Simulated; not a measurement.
# Ga4Sr, PBEsol: a self-consistent calculation at fixed positions

Program: an electronic-structure code (development build), plane waves with its own PAW datasets. The cell is a crystal's, with a point defect. It was generated, and needn't be a real material.

## Input

Lengths are in Å, energies in eV and positions fractional. Keys for the starting density, mixing and convergence are left out.

```yaml
crystal:
  lattice:
    - [-0.004351, 4.332412, -0.102967]
    - [4.561382, -0.004351, 0.078485]
    - [2.183503, 2.288681, -5.422181]
  atoms:
    - { symbol: Ga, position: [0.003975, 0.010547, 0.00046] }
    - { symbol: Ga, position: [0.37282, 0.377894, 0.237148] }
    - { symbol: Ga, position: [0.611443, 0.638691, 0.752514] }
    - { symbol: Sr, position: [0.748921, 0.264582, 0.490942] }
    - { symbol: Ga, position: [0.250555, 0.760843, 0.501421] }
kpoints:
  mp_grid: { grid: [5, 4, 4], shift: [0.0, 0.0, 0.0] }
magnetization:
  spin_polarized: false
scf:
  occupations: { method: fermi_dirac }
  lower_state_search: "off"
hamiltonian:
  pseudopotentials: { kind: paw }
  xc: pbesol
basis:
  ecutwfc: 420
```

## Result

- Free energy: -18463.4341 eV per cell, -3692.6868 eV per atom (its zero depends on the PAW datasets)
- Energy extrapolated to zero smearing: -18463.3902 eV per cell
- Valence electrons: 62
- k-points at the start of the run: 42
- Spin: not polarised

Electrons near each atom are the smooth valence density's integral over a sphere (radii in Å: Ga 1.40, Sr 1.40). The spheres may overlap, only waves up to 11 Å⁻¹ are summed, and the values aren't ionic charges.

| Atom | Electrons |
|---|---|
| Ga 1 | 11.58 |
| Ga 2 | 12.11 |
| Ga 3 | 12.10 |
| Sr 4 | 8.45 |
| Ga 5 | 12.05 |

Long-wave Fourier components of the smooth valence density, as its integral over the cell times exp(-iG·r), in electrons:

| h k l | d, Å | Re | Im |
|---|---|---|---|
| 0 0 1 | 5.403 | -6.49 | -0.32 |
| 0 1 0 | 4.254 | -3.79 | 4.20 |
| 0 1 1 | 4.149 | -6.18 | -4.57 |
| 1 0 1 | 4.085 | -3.97 | 2.70 |
| 1 0 0 | 3.955 | -4.89 | -5.27 |
| 1 -1 0 | 3.140 | 13.6 | 1.20 |
| 1 1 1 | 3.138 | 13.7 | 0.57 |
| 0 1 -1 | 2.875 | 21.2 | -6.08 |
| 1 0 2 | 2.835 | 19.6 | -3.44 |
| 1 -1 1 | 2.786 | 21.0 | 1.40 |
| 0 1 2 | 2.780 | 20.1 | 3.95 |
| 1 1 2 | 2.725 | 22.6 | -1.38 |
| 1 0 -1 | 2.707 | 19.3 | 4.51 |
| 1 1 0 | 2.702 | 20.9 | -1.71 |

This state isn't known to be the ground state.
